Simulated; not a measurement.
# Ge2, HSE06: a self-consistent calculation at fixed positions

Program: an electronic-structure code (development build), plane waves with its own PAW datasets. The cell is a known structure type with other elements put in, then strained and with its atoms displaced. It was generated, and needn't be a real material.

## Input

Lengths are in Å, energies in eV and positions fractional. Keys for the starting density, mixing and convergence are left out.

```yaml
crystal:
  lattice:
    - [0.013906, -0.020851, 2.805957]
    - [2.599287, -2.542176, 1.434813]
    - [2.532874, 2.489669, -1.40934]
  atoms:
    - { symbol: Ge, position: [0.984823, 0.981087, 0.984014] }
    - { symbol: Ge, position: [0.598013, 0.547851, 0.436951] }
kpoints:
  mp_grid: { grid: [5, 3, 3], shift: [0, 0, 0] }
magnetization:
  spin_polarized: false
scf:
  occupations: { method: gaussian, width: 0.0325 }
hamiltonian:
  pseudopotentials: { kind: paw }
  xc: hse06
basis:
  ecutwfc: 420
```

## Result

The hybrid ran on the mesh above. Its free energy and density were then corrected to a 7×5×5 mesh, by adding the change that a PBE run showed between the two meshes.

- Free energy: -8590.6442 eV per cell, -4295.3221 eV per atom (its zero depends on the PAW datasets)
- Valence electrons: 28
- k-points at the start of the run: 23
- Spin: not polarised

Electrons near each atom are the smooth valence density's integral over a sphere (radii in Å: Ge 1.40). The spheres may overlap, only waves up to 11 Å⁻¹ are summed, and the values aren't ionic charges.

| Atom | Electrons |
|---|---|
| Ge 1 | 12.98 |
| Ge 2 | 12.98 |

Long-wave Fourier components of the smooth valence density, as its integral over the cell times exp(-iG·r), in electrons:

| h k l | d, Å | Re | Im |
|---|---|---|---|
| 0 1 0 | 3.622 | 0.40 | 4.40 |
| 0 0 1 | 3.548 | 0.76 | -3.00 |
| 0 1 1 | 2.566 | 17.3 | 2.74 |
| 0 1 -1 | 2.505 | 15.2 | -5.34 |
| 1 1 0 | 2.472 | 13.5 | -4.96 |
| 1 1 -1 | 2.464 | 6.31 | 9.24 |
| 1 0 -1 | 2.452 | 13.0 | -7.25 |
| 1 0 0 | 2.433 | 1.51 | 5.66 |
| 0 2 0 | 1.811 | 12.0 | -2.20 |
| 1 2 0 | 1.794 | 3.99 | 8.42 |
| 1 2 -1 | 1.780 | 6.10 | -5.04 |
| 0 0 2 | 1.774 | 11.0 | 5.97 |
| 1 -1 -1 | 1.767 | 1.50 | 3.38 |
| 1 1 1 | 1.764 | 0.54 | 5.19 |

This state isn't known to be the ground state.
